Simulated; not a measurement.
# H8I8, a composed functional: a self-consistent calculation at fixed positions

Program: an electronic-structure code (development build), plane waves with its own PAW datasets. The cell is a slab in vacuum. It was generated, and needn't be a real material.

## Input

Lengths are in Å, energies in eV and positions fractional. Keys for the starting density, mixing and convergence are left out.

```yaml
crystal:
  lattice:
    - [8.595298, 0.0, 0.0]
    - [-4.392296, -7.451566, 0.0]
    - [0.0, 0.0, 22.88491318]
  atoms:
    - { symbol: H, position: [0.658779, 0.618692, 0.61860136] }
    - { symbol: H, position: [0.208581, 0.617238, 0.37142374] }
    - { symbol: H, position: [0.960022, 0.911663, 0.47424213] }
    - { symbol: H, position: [0.684636, 0.51329, 0.4208016] }
    - { symbol: H, position: [0.258168, 0.13713, 0.37521631] }
    - { symbol: H, position: [0.290972, 0.377834, 0.47837531] }
    - { symbol: H, position: [0.664571, 0.993206, 0.41415589] }
    - { symbol: H, position: [0.302421, 0.119646, 0.62060616] }
    - { symbol: I, position: [0.460634, 0.611446, 0.62040259] }
    - { symbol: I, position: [0.975849, 0.12739, 0.618397] }
    - { symbol: I, position: [0.127459, 0.908374, 0.48301384] }
    - { symbol: I, position: [0.627958, 0.393912, 0.47795391] }
    - { symbol: I, position: [0.000765, 0.623196, 0.62857626] }
    - { symbol: I, position: [0.082999, 0.376863, 0.47756182] }
    - { symbol: I, position: [0.584943, 0.870028, 0.47505245] }
    - { symbol: I, position: [0.472976, 0.123697, 0.62481062] }
kpoints:
  mp_grid: { grid: [3, 3, 1], shift: [0.0, 0.5, 0.0] }
magnetization:
  spin_polarized: false
scf:
  occupations: { method: fermi_dirac, width: 0.1447 }
  lower_state_search: "off"
hamiltonian:
  pseudopotentials: { kind: paw }
  xc: { exchange: { slater: 0.19, rpbe: 0.81 }, correlation: pbesol }
efield:
  axis: 3
  dipole_correction: true
basis:
  ecutwfc: 420
```

## Result

- Free energy: -60031.4981 eV per cell, -3751.9686 eV per atom (its zero depends on the PAW datasets)
- Energy extrapolated to zero smearing: -60031.1410 eV per cell
- Valence electrons: 144
- k-points at the start of the run: 5
- Spin: not polarised

Electrons near each atom are the smooth valence density's integral over a sphere (radii in Å: H 0.66, I 1.40). The spheres may overlap, only waves up to 11 Å⁻¹ are summed, and the values aren't ionic charges.

| Atom | Electrons |
|---|---|
| H 1 | 0.62 |
| H 2 | 0.43 |
| H 3 | 0.78 |
| H 4 | 0.69 |
| H 5 | 0.44 |
| H 6 | 0.55 |
| H 7 | 0.62 |
| H 8 | 0.80 |
| I 9 | 15.11 |
| I 10 | 14.94 |
| I 11 | 15.22 |
| I 12 | 15.17 |
| I 13 | 14.94 |
| I 14 | 14.97 |
| I 15 | 15.11 |
| I 16 | 15.30 |

Long-wave Fourier components of the smooth valence density, as the integral over the cell of the density times exp(-iG·r), in electrons:

| h k l | d, Å | Re | Im |
|---|---|---|---|
| 0 0 1 | 22.885 | -121 | 36.6 |
| 0 0 2 | 11.443 | 67.0 | -45.4 |
| 0 0 3 | 7.628 | -13.7 | 18.4 |
| 1 -1 0 | 7.487 | -2.45 | 0.28 |
| 0 1 0 | 7.452 | -0.70 | -1.93 |
| 1 0 0 | 7.405 | -0.05 | -4.98 |
| 1 -1 1 | 7.115 | 2.30 | -1.55 |
| 1 -1 -1 | 7.115 | 0.57 | 0.13 |
| 0 1 1 | 7.085 | 0.41 | 1.02 |
| 0 1 -1 | 7.085 | -0.25 | 2.68 |
| 1 0 1 | 7.045 | 2.78 | 4.06 |
| 1 0 -1 | 7.045 | -2.70 | 2.71 |
| 1 -1 2 | 6.265 | 0.05 | 1.38 |
| 1 -1 -2 | 6.265 | 1.13 | 1.13 |

This state isn't known to be the ground state.
